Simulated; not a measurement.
# NdBi2Cl4I, PBE: a self-consistent calculation at fixed positions

Program: an electronic-structure code (development build), plane waves with its own PAW datasets. The cell is a known structure type with other elements put in, at an estimated volume. It was generated, and needn't be a real material.

## Input

Lengths are in Å, energies in eV and positions fractional. Keys for the starting density, mixing and convergence are left out.

```yaml
crystal:
  lattice:
    - [4.545864, 0.0, 0.0]
    - [0.0, 4.545864, 0.0]
    - [0.0, 0.0, 10.670482]
  atoms:
    - { symbol: Nd, position: [0.0, 0.0, 0.0] }
    - { symbol: Bi, position: [0.5, 0.5, 0.7242] }
    - { symbol: Bi, position: [0.5, 0.5, 0.2758] }
    - { symbol: Cl, position: [0.5, 0.0, 0.839] }
    - { symbol: Cl, position: [0.0, 0.5, 0.839] }
    - { symbol: Cl, position: [0.5, 0.0, 0.161] }
    - { symbol: Cl, position: [0.0, 0.5, 0.161] }
    - { symbol: I, position: [0.0, 0.0, 0.5] }
kpoints:
  mp_grid: { grid: [4, 4, 2], shift: [0.0, 0.0, 0.0] }
magnetization:
  spin_polarized: false
scf:
  occupations: { method: fermi_dirac, width: 0.0646 }
  lower_state_search: "off"
hamiltonian:
  pseudopotentials: { kind: paw }
  xc: pbe
basis:
  ecutwfc: 420
```

## Result

- Free energy: -43956.6740 eV per cell, -5494.5842 eV per atom (its zero depends on the PAW datasets)
- Energy extrapolated to zero smearing: -43956.4787 eV per cell
- Valence electrons: 89
- k-points at the start of the run: 12
- Spin: not polarised

Electrons near each atom are the smooth valence density's integral over a sphere (radii in Å: Nd 1.40, Bi 1.40, Cl 1.28, I 1.40). The spheres may overlap, only waves up to 11 Å⁻¹ are summed, and the values aren't ionic charges.

| Atom | Electrons |
|---|---|
| Nd 1 | 11.63 |
| Bi 2 | 12.83 |
| Bi 3 | 12.83 |
| Cl 4 | 6.37 |
| Cl 5 | 6.37 |
| Cl 6 | 6.37 |
| Cl 7 | 6.37 |
| I 8 | 15.03 |

Long-wave Fourier components of the smooth valence density, as its integral over the cell times exp(-iG·r), in electrons:

| h k l | d, Å | Re | Im |
|---|---|---|---|
| 0 0 1 | 10.671 | 6.12 | 0.00 |
| 0 0 2 | 5.335 | -7.13 | 0.00 |
| 0 1 0 | 4.546 | 1.02 | 0.00 |
| 1 0 0 | 4.546 | 1.02 | 0.00 |
| 0 1 1 | 4.182 | -0.37 | 0.00 |
| 0 1 -1 | 4.182 | -0.37 | 0.00 |
| 1 0 1 | 4.182 | -0.37 | 0.00 |
| 1 0 -1 | 4.182 | -0.37 | 0.00 |
| 0 0 3 | 3.557 | -12.1 | 0.00 |
| 0 1 2 | 3.460 | 36.1 | 0.00 |
| 0 1 -2 | 3.460 | 36.1 | 0.00 |
| 1 0 2 | 3.460 | 36.1 | 0.00 |
| 1 0 -2 | 3.460 | 36.1 | 0.00 |
| 1 1 0 | 3.214 | 19.6 | 0.00 |

This state isn't known to be the ground state.
